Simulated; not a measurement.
# RuHgC6Cs2, r2SCAN: a self-consistent calculation at fixed positions

Program: an electronic-structure code (development build), plane waves with its own PAW datasets. The cell is a known structure type with other elements put in, then strained and with its atoms displaced. It was generated, and needn't be a real material.

## Input

Lengths are in Å, energies in eV and positions fractional. Keys for the starting density, mixing and convergence are left out.

```yaml
crystal:
  lattice:
    - [0.08166, 6.231462, -0.036525]
    - [6.6612, 0.08166, 0.058696]
    - [3.32849, 3.183282, -4.626892]
  atoms:
    - { symbol: Ru, position: [0.967868, 0.020977, 0.001434] }
    - { symbol: Hg, position: [0.487786, 0.50022, 0.974254] }
    - { symbol: C, position: [0.271403, 0.306511, 0.436313] }
    - { symbol: C, position: [0.689118, 0.693337, 0.605871] }
    - { symbol: Cs, position: [0.760534, 0.266708, 0.479436] }
    - { symbol: Cs, position: [0.234659, 0.741295, 0.486261] }
    - { symbol: C, position: [0.181946, 0.186173, 0.050997] }
    - { symbol: C, position: [0.191194, 0.758936, 0.026782] }
    - { symbol: C, position: [0.768517, 0.760128, 0.016] }
    - { symbol: C, position: [0.802687, 0.235689, 0.977675] }
kpoints:
  mp_grid: { grid: [4, 4, 4], shift: [0.0, 0.0, 0.0] }
magnetization:
  spin_polarized: false
scf:
  occupations: { method: fermi_dirac }
  lower_state_search: "off"
hamiltonian:
  pseudopotentials: { kind: paw }
  xc: r2scan
basis:
  ecutwfc: 500
```

## Result

- Free energy: -32571.7349 eV per cell, -3257.1735 eV per atom (its zero depends on the PAW datasets)
- Energy extrapolated to zero smearing: -32571.5523 eV per cell
- Valence electrons: 78
- k-points at the start of the run: 36
- Spin: not polarised

Electrons near each atom are the smooth valence density's integral over a sphere (radii in Å: Ru 1.40, Hg 1.40, C 1.06, Cs 1.40). The spheres may overlap, only waves up to 11 Å⁻¹ are summed, and the values aren't ionic charges.

| Atom | Electrons |
|---|---|
| Ru 1 | 15.67 |
| Hg 2 | 19.21 |
| C 3 | 3.23 |
| C 4 | 3.81 |
| Cs 5 | 6.72 |
| Cs 6 | 6.72 |
| C 7 | 3.32 |
| C 8 | 3.20 |
| C 9 | 3.24 |
| C 10 | 3.74 |

Long-wave Fourier components of the smooth valence density, as its integral over the cell times exp(-iG·r), in electrons:

| h k l | d, Å | Re | Im |
|---|---|---|---|
| 0 1 0 | 5.457 | -4.98 | -1.42 |
| 0 1 1 | 5.363 | -1.57 | -4.36 |
| 1 0 1 | 5.200 | -3.44 | -1.52 |
| 1 0 0 | 5.143 | -0.40 | 1.52 |
| 0 0 1 | 4.637 | 24.5 | 0.60 |
| 1 1 1 | 4.608 | 24.2 | 2.89 |
| 1 -1 0 | 4.492 | 23.6 | 5.58 |
| 0 2 1 | 3.329 | 25.8 | -1.69 |
| 1 1 0 | 3.275 | 27.0 | -0.08 |
| 1 1 2 | 3.263 | 25.1 | 8.22 |
| 1 -1 1 | 3.261 | 25.4 | 6.50 |
| 1 -1 -1 | 3.193 | 25.5 | 1.65 |
| 2 0 1 | 3.115 | 23.9 | 8.67 |
| 1 2 1 | 2.836 | -5.68 | -4.05 |

This state isn't known to be the ground state.
